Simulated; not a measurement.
# Zr3O12Ba4, PBE +U: a self-consistent calculation at fixed positions

Program: an electronic-structure code (development build), plane waves with its own PAW datasets. The cell is a crystal's, with a point defect. It was generated, and needn't be a real material.

## Input

Lengths are in Å, energies in eV and positions fractional. Keys for the starting density, mixing and convergence are left out.

```yaml
crystal:
  lattice:
    - [4.1767868, 4.1767868, 0.0]
    - [-4.1767868, 4.1767868, 0.0]
    - [0.0, 0.0, 8.3535736]
  atoms:
    - { symbol: Zr, position: [0.0, 0.0, 0.5] }
    - { symbol: Zr, position: [0.5, 0.5, 0.0] }
    - { symbol: Zr, position: [0.5, 0.5, 0.5] }
    - { symbol: O, position: [0.25, 0.75, 0.0] }
    - { symbol: O, position: [0.25, 0.75, 0.5] }
    - { symbol: O, position: [0.75, 0.25, 0.0] }
    - { symbol: O, position: [0.75, 0.25, 0.5] }
    - { symbol: O, position: [0.25, 0.25, 0.0] }
    - { symbol: O, position: [0.25, 0.25, 0.5] }
    - { symbol: O, position: [0.75, 0.75, 0.0] }
    - { symbol: O, position: [0.75, 0.75, 0.5] }
    - { symbol: O, position: [0.0, 0.0, 0.25] }
    - { symbol: O, position: [0.0, 0.0, 0.75] }
    - { symbol: O, position: [0.5, 0.5, 0.25] }
    - { symbol: O, position: [0.5, 0.5, 0.75] }
    - { symbol: Ba, position: [0.5, 0.0, 0.25] }
    - { symbol: Ba, position: [0.5, 0.0, 0.75] }
    - { symbol: Ba, position: [0.0, 0.5, 0.25] }
    - { symbol: Ba, position: [0.0, 0.5, 0.75] }
kpoints:
  mp_grid: { grid: [3, 3, 2], shift: [0.5, 0.5, 0.0] }
magnetization:
  spin_polarized: true
  initial_magnetization: 2.0
scf:
  occupations: { method: fermi_dirac }
hamiltonian:
  pseudopotentials: { kind: paw }
  xc: pbe
  hubbard:
    projectors: all-electron-ortho-atomic
    sites: [{ species: O, l: p, u_eff: 8.34 }]
basis:
  ecutwfc: 420
total_charge: -2
```

## Result

- Free energy: -43127.5879 eV per cell, -2269.8730 eV per atom (its zero depends on the PAW datasets)
- Energy extrapolated to zero smearing: -43127.5879 eV per cell
- Valence electrons: 150
- k-points at the start of the run: 10 (the crystal's symmetry wasn't imposed)
- Spin: collinear
- Total spin moment of the cell: about 2.0 μB

Electrons near each atom are the smooth valence density's integral over a sphere (radii in Å: Zr 1.40, O 0.95, Ba 1.40). The spheres may overlap, only waves up to 11 Å⁻¹ are summed, and the values aren't ionic charges. The spin moments are the program's own, from other spheres that don't overlap.

| Atom | Electrons | Spin moment, μB |
|---|---|---|
| Zr 1 | 10.39 | 0.00 |
| Zr 2 | 10.41 | -0.03 |
| Zr 3 | 10.35 | 0.00 |
| O 4 | 5.52 | 0.77 |
| O 5 | 5.87 | 0.00 |
| O 6 | 5.69 | 0.15 |
| O 7 | 5.87 | 0.00 |
| O 8 | 5.52 | 0.77 |
| O 9 | 5.87 | 0.00 |
| O 10 | 5.69 | 0.15 |
| O 11 | 5.87 | 0.00 |
| O 12 | 5.73 | 0.02 |
| O 13 | 5.73 | 0.02 |
| O 14 | 5.87 | 0.00 |
| O 15 | 5.87 | 0.00 |
| Ba 16 | 7.38 | 0.00 |
| Ba 17 | 7.38 | 0.00 |
| Ba 18 | 7.38 | 0.00 |
| Ba 19 | 7.38 | 0.00 |

Long-wave Fourier components of the smooth valence density, as its integral over the cell times exp(-iG·r), in electrons:

| h k l | d, Å | Re | Im |
|---|---|---|---|
| 0 0 1 | 8.354 | -10.5 | 0.00 |
| 0 1 0 | 5.907 | -8.99 | 0.00 |
| 1 0 0 | 5.907 | -9.01 | 0.44 |
| 0 1 1 | 4.823 | -8.42 | 0.00 |
| 0 1 -1 | 4.823 | -8.42 | 0.00 |
| 1 0 1 | 4.823 | -8.44 | 0.53 |
| 1 0 -1 | 4.823 | -8.44 | 0.53 |
| 0 0 2 | 4.177 | 22.6 | 0.00 |
| 1 1 0 | 4.177 | 23.3 | 0.00 |
| 1 -1 0 | 4.177 | 23.3 | 0.00 |
| 1 1 1 | 3.736 | -7.07 | 0.01 |
| 1 1 -1 | 3.736 | -7.07 | 0.01 |
| 1 -1 1 | 3.736 | -7.07 | 0.01 |
| 1 -1 -1 | 3.736 | -7.07 | 0.01 |

This state isn't known to be the ground state.
